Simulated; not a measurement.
# Sc2Au2Si2Pd, PBE: a self-consistent calculation at fixed positions

Program: an electronic-structure code (development build), plane waves with its own PAW datasets. The cell is a crystal's, with a point defect. It was generated, and needn't be a real material.

## Input

Lengths are in Å, energies in eV and positions fractional. Keys for the starting density, mixing and convergence are left out.

```yaml
crystal:
  lattice:
    - [4.296786, -0.090923, -0.006739]
    - [-2.227135, 3.924518, -0.002916]
    - [-0.010885, -0.011722, 7.057797]
  atoms:
    - { symbol: Sc, position: [0.03205, 0.991123, 0.479113] }
    - { symbol: Au, position: [0.67074, 0.391039, 0.274696] }
    - { symbol: Au, position: [0.661054, 0.359836, 0.804631] }
    - { symbol: Sc, position: [0.000896, 0.006995, 0.96294] }
    - { symbol: Si, position: [0.359645, 0.697674, 0.307857] }
    - { symbol: Si, position: [0.375179, 0.760123, 0.694291] }
    - { symbol: Pd, position: [0.294935, 0.656002, 0.996051] }
kpoints:
  mp_grid: { grid: [5, 5, 3], shift: [0.0, 0.0, 0.5] }
magnetization:
  spin_polarized: false
scf:
  occupations: { method: fermi_dirac }
  lower_state_search: "off"
hamiltonian:
  pseudopotentials: { kind: paw }
  xc: pbe
basis:
  ecutwfc: 420
```

## Result

- Free energy: -38817.3817 eV per cell, -5545.3402 eV per atom (its zero depends on the PAW datasets)
- Energy extrapolated to zero smearing: -38817.3488 eV per cell
- Valence electrons: 86
- k-points at the start of the run: 38
- Spin: not polarised

Electrons near each atom are the smooth valence density's integral over a sphere (radii in Å: Sc 1.40, Au 1.40, Si 1.40, Pd 1.40). The spheres may overlap, only waves up to 11 Å⁻¹ are summed, and the values aren't ionic charges.

| Atom | Electrons |
|---|---|
| Sc 1 | 9.65 |
| Au 2 | 18.04 |
| Au 3 | 18.07 |
| Sc 4 | 9.84 |
| Si 5 | 3.86 |
| Si 6 | 3.77 |
| Pd 7 | 17.96 |

Long-wave Fourier components of the smooth valence density, as its integral over the cell times exp(-iG·r), in electrons:

| h k l | d, Å | Re | Im |
|---|---|---|---|
| 0 0 1 | 7.058 | 17.2 | 0.61 |
| 0 1 0 | 3.877 | -12.7 | -4.52 |
| 1 -1 0 | 3.824 | -3.30 | -15.5 |
| 1 0 0 | 3.692 | -5.26 | 6.67 |
| 0 0 2 | 3.529 | 1.17 | 18.3 |
| 0 1 -1 | 3.403 | -9.42 | 3.51 |
| 0 1 1 | 3.393 | -7.21 | 10.0 |
| 1 -1 -1 | 3.364 | -7.10 | 10.1 |
| 1 -1 1 | 3.361 | -9.64 | 7.59 |
| 1 0 -1 | 3.277 | -5.03 | -8.27 |
| 1 0 1 | 3.266 | -3.21 | -7.88 |
| 0 1 -2 | 2.614 | 10.7 | 22.9 |
| 0 1 2 | 2.605 | 23.7 | 16.8 |
| 1 -1 -2 | 2.595 | -0.57 | 21.7 |

This state isn't known to be the ground state.
